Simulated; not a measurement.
# Sb2Mn2Eu, PBE +U: a self-consistent calculation at fixed positions

Program: an electronic-structure code (development build), plane waves with its own PAW datasets. The cell matches entry 1525185 of the Crystallography Open Database, at 1.006 times its volume per atom.

## Input

Lengths are in Å, energies in eV and positions fractional. Keys for the starting density, mixing and convergence are left out.

```yaml
crystal:
  lattice:
    - [4.57900275, 0.0, 0.0]
    - [-2.28950138, 3.96553662, 0.0]
    - [0.0, 0.0, 7.67508995]
  atoms:
    - { symbol: Sb, position: [0.3333, 0.6667, 0.26] }
    - { symbol: Sb, position: [0.6667, 0.3333, 0.74] }
    - { symbol: Mn, position: [0.3333, 0.6667, 0.62] }
    - { symbol: Mn, position: [0.6667, 0.3333, 0.38] }
    - { symbol: Eu, position: [0.0, 0.0, 0.0] }
kpoints:
  mp_grid: { grid: [5, 5, 3], shift: [0.0, 0.0, 0.0] }
magnetization:
  spin_polarized: true
scf:
  occupations: { method: fermi_dirac }
hamiltonian:
  pseudopotentials: { kind: paw }
  xc: pbe
  hubbard:
    projectors: all-electron-ortho-atomic
    sites: [{ species: Mn, l: d, u_eff: 6.64 }]
basis:
  ecutwfc: 420
```

## Result

- Free energy: -29531.8559 eV per cell, -5906.3712 eV per atom (its zero depends on the PAW datasets)
- Energy extrapolated to zero smearing: -29531.8247 eV per cell
- Valence electrons: 77
- k-points at the start of the run: 38 (the crystal's symmetry wasn't imposed)
- Spin: collinear
- Total spin moment of the cell: about 7.0 μB

Electrons near each atom are the smooth valence density's integral over a sphere (radii in Å: Sb 1.40, Mn 1.40, Eu 1.40). The spheres may overlap, only waves up to 11 Å⁻¹ are summed, and the values aren't ionic charges. The spin moments are the program's own, from other spheres that don't overlap.

| Atom | Electrons | Spin moment, μB |
|---|---|---|
| Sb 1 | 13.33 | -0.04 |
| Sb 2 | 13.33 | 0.00 |
| Mn 3 | 13.86 | -4.59 |
| Mn 4 | 13.86 | 4.59 |
| Eu 5 | 14.78 | 6.84 |

Long-wave Fourier components of the smooth valence density, as its integral over the cell times exp(-iG·r), in electrons:

| h k l | d, Å | Re | Im |
|---|---|---|---|
| 0 0 1 | 7.675 | -6.81 | 0.01 |
| 0 1 0 | 3.966 | -10.8 | 0.00 |
| 1 -1 0 | 3.966 | -10.8 | 0.01 |
| 1 0 0 | 3.966 | -10.8 | 0.00 |
| 0 0 2 | 3.837 | -8.11 | 0.01 |
| 0 1 1 | 3.523 | 24.0 | 0.00 |
| 0 1 -1 | 3.523 | 15.5 | 0.00 |
| 1 -1 1 | 3.523 | 24.0 | 0.00 |
| 1 -1 -1 | 3.523 | 15.5 | 0.00 |
| 1 0 1 | 3.523 | 15.5 | 0.00 |
| 1 0 -1 | 3.523 | 24.0 | 0.00 |
| 0 1 2 | 2.758 | 31.6 | -0.01 |
| 0 1 -2 | 2.758 | 1.58 | 0.00 |
| 1 -1 2 | 2.758 | 31.6 | -0.01 |

This state isn't known to be the ground state.
